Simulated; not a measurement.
# Co2Er2Si4, PBE: a self-consistent calculation at fixed positions

Program: an electronic-structure code (development build), plane waves with its own PAW datasets. The cell is a known structure type with other elements put in, then strained and with its atoms displaced. It was generated, and needn't be a real material.

## Input

Lengths are in Å, energies in eV and positions fractional. Keys for the starting density, mixing and convergence are left out.

```yaml
crystal:
  lattice:
    - [3.917472, -0.035215, 0.022385]
    - [2.030371, -7.91384, 0.059444]
    - [-0.022127, 0.023446, -3.980959]
  atoms:
    - { symbol: Co, position: [0.67924, 0.683353, 0.238278], spin: 3.0 }
    - { symbol: Co, position: [0.315923, 0.321476, 0.788348], spin: -3.0 }
    - { symbol: Er, position: [0.078616, 0.783146, 0.746315], spin: 3.0 }
    - { symbol: Er, position: [0.903632, 0.203812, 0.273972], spin: -3.0 }
    - { symbol: Si, position: [0.438699, 0.071702, 0.754007], spin: 0.0 }
    - { symbol: Si, position: [0.531355, 0.935049, 0.273412], spin: 0.0 }
    - { symbol: Si, position: [0.237668, 0.494098, 0.269722], spin: 0.0 }
    - { symbol: Si, position: [0.713553, 0.49742, 0.751364], spin: 0.0 }
kpoints:
  mp_grid: { grid: [5, 3, 5], shift: [0.0, 0.5, 0.0] }
magnetization:
  spin_polarized: true
scf:
  occupations: { method: fermi_dirac, width: 0.074 }
hamiltonian:
  pseudopotentials: { kind: paw }
  xc: pbe
basis:
  ecutwfc: 420
```

## Result

- Free energy: -36973.6748 eV per cell, -4621.7094 eV per atom (its zero depends on the PAW datasets)
- Energy extrapolated to zero smearing: -36973.5954 eV per cell
- Valence electrons: 94
- k-points at the start of the run: 38
- Spin: collinear
- Total spin moment of the cell: about 0.0 μB

Electrons near each atom are the smooth valence density's integral over a sphere (radii in Å: Co 1.39, Er 1.40, Si 1.40). The spheres may overlap, only waves up to 11 Å⁻¹ are summed, and the values aren't ionic charges. The spin moments are the program's own, from other spheres that don't overlap.

| Atom | Electrons | Spin moment, μB |
|---|---|---|
| Co 1 | 17.29 | 0.08 |
| Co 2 | 17.38 | -0.05 |
| Er 3 | 20.06 | 2.66 |
| Er 4 | 20.06 | -2.66 |
| Si 5 | 4.24 | 0.00 |
| Si 6 | 4.22 | 0.00 |
| Si 7 | 3.57 | 0.00 |
| Si 8 | 3.56 | 0.00 |

Long-wave Fourier components of the smooth valence density, as its integral over the cell times exp(-iG·r), in electrons:

| h k l | d, Å | Re | Im |
|---|---|---|---|
| 0 1 0 | 7.895 | -4.13 | 0.31 |
| 0 0 1 | 3.981 | 1.03 | -0.15 |
| 0 2 0 | 3.947 | -41.7 | -1.78 |
| 1 1 0 | 3.818 | 1.83 | 2.08 |
| 1 0 0 | 3.786 | 12.6 | 1.01 |
| 0 1 -1 | 3.571 | 2.34 | 1.29 |
| 0 1 1 | 3.538 | -7.56 | -1.68 |
| 1 2 0 | 3.170 | 7.93 | -2.60 |
| 1 -1 0 | 3.115 | 15.5 | 0.46 |
| 0 2 -1 | 2.820 | 29.4 | 3.00 |
| 0 2 1 | 2.786 | -30.4 | 2.01 |
| 1 1 -1 | 2.774 | 31.4 | 3.70 |
| 1 0 -1 | 2.754 | -38.0 | -3.91 |
| 1 1 1 | 2.737 | -39.4 | 1.26 |

This state isn't known to be the ground state. An open f shell has many self-consistent states, and a run often ends in a higher one.
